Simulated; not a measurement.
# Tl4P6I2, r2SCAN: a self-consistent calculation at fixed positions

Program: an electronic-structure code (development build), plane waves with its own PAW datasets. The cell is disordered. It was generated, and needn't be a real material.

## Input

Lengths are in Å, energies in eV and positions fractional. Keys for the starting density, mixing and convergence are left out.

```yaml
crystal:
  lattice:
    - [7.323113, 1.309722, 0.259012]
    - [0.466818, 6.908372, 0.049199]
    - [-0.822212, 0.612078, 7.015555]
  atoms:
    - { symbol: Tl, position: [0.142005, 0.067397, 0.236103] }
    - { symbol: Tl, position: [0.811068, 0.844692, 0.132022] }
    - { symbol: Tl, position: [0.2359, 0.833391, 0.671218] }
    - { symbol: Tl, position: [0.487727, 0.257233, 0.386552] }
    - { symbol: P, position: [0.396643, 0.575931, 0.040567] }
    - { symbol: P, position: [0.820939, 0.927631, 0.554966] }
    - { symbol: P, position: [0.572127, 0.667528, 0.397349] }
    - { symbol: P, position: [0.65554, 0.680318, 0.787573] }
    - { symbol: P, position: [0.053741, 0.470855, 0.993517] }
    - { symbol: P, position: [0.747934, 0.305772, 0.066533] }
    - { symbol: I, position: [0.424871, 0.142654, 0.908179] }
    - { symbol: I, position: [0.089395, 0.42082, 0.576205] }
kpoints:
  mp_grid: { grid: [3, 3, 3], shift: [0.0, 0.5, 0.5] }
magnetization:
  spin_polarized: false
scf:
  occupations: { method: fermi_dirac }
  lower_state_search: "off"
hamiltonian:
  pseudopotentials: { kind: paw }
  xc: r2scan
basis:
  ecutwfc: 500
```

## Result

- Free energy: -65437.4793 eV per cell, -5453.1233 eV per atom (its zero depends on the PAW datasets)
- Energy extrapolated to zero smearing: -65437.3411 eV per cell
- Valence electrons: 116
- k-points at the start of the run: 14
- Spin: not polarised

Electrons near each atom are the smooth valence density's integral over a sphere (radii in Å: Tl 1.40, P 1.39, I 1.40). The spheres may overlap, only waves up to 11 Å⁻¹ are summed, and the values aren't ionic charges.

| Atom | Electrons |
|---|---|
| Tl 1 | 11.20 |
| Tl 2 | 11.19 |
| Tl 3 | 11.18 |
| Tl 4 | 11.19 |
| P 5 | 3.99 |
| P 6 | 3.94 |
| P 7 | 3.94 |
| P 8 | 3.91 |
| P 9 | 3.94 |
| P 10 | 3.98 |
| I 11 | 15.05 |
| I 12 | 15.03 |

Long-wave Fourier components of the smooth valence density, as its integral over the cell times exp(-iG·r), in electrons:

| h k l | d, Å | Re | Im |
|---|---|---|---|
| 1 0 0 | 7.194 | -3.31 | -16.2 |
| 0 0 1 | 7.037 | -0.51 | -1.38 |
| 0 1 0 | 6.682 | 8.64 | -9.51 |
| 1 1 0 | 5.647 | -19.6 | 8.30 |
| 1 0 -1 | 5.268 | -21.8 | 10.6 |
| 0 1 1 | 5.119 | 5.45 | -7.30 |
| 1 0 1 | 4.823 | 2.84 | 6.97 |
| 0 1 -1 | 4.611 | 16.7 | 7.92 |
| 1 1 1 | 4.446 | -1.17 | -4.98 |
| 1 -1 0 | 4.382 | 5.59 | -11.1 |
| 1 1 -1 | 4.364 | -5.83 | 8.94 |
| 1 -1 -1 | 3.942 | 7.79 | 13.0 |
| 2 0 0 | 3.597 | 3.38 | -4.84 |
| 2 1 0 | 3.559 | -14.3 | -11.6 |

This state isn't known to be the ground state.
